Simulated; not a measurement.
# N2Ca2Ni, HSE06: a self-consistent calculation at fixed positions

Program: an electronic-structure code (development build), plane waves with its own PAW datasets. The cell is a crystal's, with a point defect. It was generated, and needn't be a real material.

## Input

Lengths are in Å, energies in eV and positions fractional. Keys for the starting density, mixing and convergence are left out.

```yaml
crystal:
  lattice:
    - [0.110753, 3.616808, -0.028954]
    - [3.587574, 0.110753, -0.01617]
    - [1.876765, 1.913204, -6.195131]
  atoms:
    - { symbol: "N", position: [0.001112, 0.015697, 0.999617] }
    - { symbol: Ca, position: [0.357701, 0.365911, 0.298509] }
    - { symbol: Ca, position: [0.624886, 0.652939, 0.695252] }
    - { symbol: Ni, position: [0.143911, 0.134479, 0.708575] }
    - { symbol: "N", position: [0.87469, 0.853535, 0.287276] }
kpoints:
  mp_grid: { grid: [3, 3, 2], shift: [0, 0, 0] }
magnetization:
  spin_polarized: false
scf:
  occupations: { method: fermi_dirac }
hamiltonian:
  pseudopotentials: { kind: paw }
  xc: hse06
basis:
  ecutwfc: 420
```

## Result

The hybrid ran on the mesh above. Its free energy and density were then corrected to a 5×5×3 mesh, by adding the change that a PBE run showed between the two meshes.

- Free energy: -10237.3547 eV per cell, -2047.4709 eV per atom (its zero depends on the PAW datasets)
- Valence electrons: 48
- k-points at the start of the run: 10
- Spin: not polarised

Electrons near each atom are the smooth valence density's integral over a sphere (radii in Å: N 1.02, Ca 1.40, Ni 1.38). The spheres may overlap, only waves up to 11 Å⁻¹ are summed, and the values aren't ionic charges.

| Atom | Electrons |
|---|---|
| N 1 | 4.59 |
| Ca 2 | 8.55 |
| Ca 3 | 8.72 |
| Ni 4 | 18.17 |
| N 5 | 4.62 |

Long-wave Fourier components of the smooth valence density, as its integral over the cell times exp(-iG·r), in electrons:

| h k l | d, Å | Re | Im |
|---|---|---|---|
| 0 0 1 | 6.172 | -6.23 | 11.6 |
| 1 0 1 | 3.481 | 8.30 | 8.01 |
| 1 0 0 | 3.452 | 6.99 | -9.28 |
| 0 1 1 | 3.448 | 7.28 | 9.14 |
| 0 1 0 | 3.433 | 7.91 | -7.80 |
| 0 0 2 | 3.086 | -20.9 | -5.54 |
| 1 0 2 | 2.735 | -1.91 | 4.96 |
| 0 1 2 | 2.713 | -2.13 | 2.35 |
| 1 0 -1 | 2.693 | -2.17 | -3.26 |
| 0 1 -1 | 2.691 | -1.85 | -5.75 |
| 1 1 1 | 2.625 | 28.2 | 0.61 |
| 1 -1 0 | 2.469 | 26.6 | 0.17 |
| 1 1 2 | 2.431 | -6.63 | 8.51 |
| 1 1 0 | 2.401 | -1.54 | -9.54 |

This state isn't known to be the ground state.
